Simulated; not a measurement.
# Na4Cu4O4, a composed functional: a self-consistent calculation at fixed positions

Program: an electronic-structure code (development build), plane waves with its own PAW datasets. The cell is a slab in vacuum. It was generated, and needn't be a real material.

## Input

Lengths are in Å, energies in eV and positions fractional. Keys for the starting density, mixing and convergence are left out.

```yaml
crystal:
  lattice:
    - [6.85575, 0.0, 0.0]
    - [1.402036, -4.143899, 0.0]
    - [0.0, 0.0, 15.717628]
  atoms:
    - { symbol: Na, position: [0.151723, 0.676235, 0.065184] }
    - { symbol: Na, position: [0.111209, 0.65901, 0.338594] }
    - { symbol: Na, position: [0.784233, 0.344856, 0.337284] }
    - { symbol: Na, position: [0.825656, 0.321734, 0.066976] }
    - { symbol: Cu, position: [0.486571, 0.992449, 0.07695] }
    - { symbol: Cu, position: [0.160945, 0.157796, 0.201583] }
    - { symbol: Cu, position: [0.453176, 0.000853, 0.32765] }
    - { symbol: Cu, position: [0.776086, 0.847486, 0.203975] }
    - { symbol: O, position: [0.75941, 0.849857, 0.32489] }
    - { symbol: O, position: [0.794995, 0.837285, 0.079373] }
    - { symbol: O, position: [0.183476, 0.171222, 0.077517] }
    - { symbol: O, position: [0.144584, 0.138385, 0.3268] }
kpoints:
  mp_grid: { grid: [3, 4, 1], shift: [0.5, 0.5, 0.0] }
magnetization:
  spin_polarized: false
scf:
  occupations: { method: fermi_dirac, width: 0.0206 }
  lower_state_search: "off"
hamiltonian:
  pseudopotentials: { kind: paw }
  xc: { exchange: r2scan, correlation: pbe }
basis:
  ecutwfc: 500
```

## Result

- Free energy: -34750.9774 eV per cell, -2895.9148 eV per atom (its zero depends on the PAW datasets)
- Energy extrapolated to zero smearing: -34750.9774 eV per cell
- Valence electrons: 136
- k-points at the start of the run: 6
- Spin: not polarised

Electrons near each atom are the smooth valence density's integral over a sphere (radii in Å: Na 1.40, Cu 1.40, O 0.95). The spheres may overlap, only waves up to 11 Å⁻¹ are summed, and the values aren't ionic charges.

| Atom | Electrons |
|---|---|
| Na 1 | 8.47 |
| Na 2 | 8.49 |
| Na 3 | 8.46 |
| Na 4 | 8.48 |
| Cu 5 | 18.49 |
| Cu 6 | 18.57 |
| Cu 7 | 18.46 |
| Cu 8 | 18.68 |
| O 9 | 5.68 |
| O 10 | 5.65 |
| O 11 | 5.66 |
| O 12 | 5.64 |

Long-wave Fourier components of the smooth valence density, as its integral over the cell times exp(-iG·r), in electrons:

| h k l | d, Å | Re | Im |
|---|---|---|---|
| 0 0 1 | 15.718 | 30.8 | -99.8 |
| 0 0 2 | 7.859 | -26.6 | -17.9 |
| 1 0 0 | 6.494 | 2.06 | 0.65 |
| 1 0 1 | 6.002 | 2.33 | -3.70 |
| 1 0 -1 | 6.002 | 0.04 | 4.56 |
| 0 0 3 | 5.239 | 25.5 | -19.6 |
| 1 0 2 | 5.006 | -6.75 | -7.45 |
| 1 0 -2 | 5.006 | -9.73 | 3.44 |
| 1 1 0 | 4.148 | -48.5 | -9.72 |
| 0 1 0 | 4.144 | 48.2 | 0.54 |
| 1 0 3 | 4.078 | -14.7 | 7.39 |
| 1 0 -3 | 4.078 | -10.3 | -12.9 |
| 1 1 1 | 4.010 | -19.9 | 37.4 |
| 1 1 -1 | 4.010 | -3.74 | -38.9 |

This state isn't known to be the ground state.
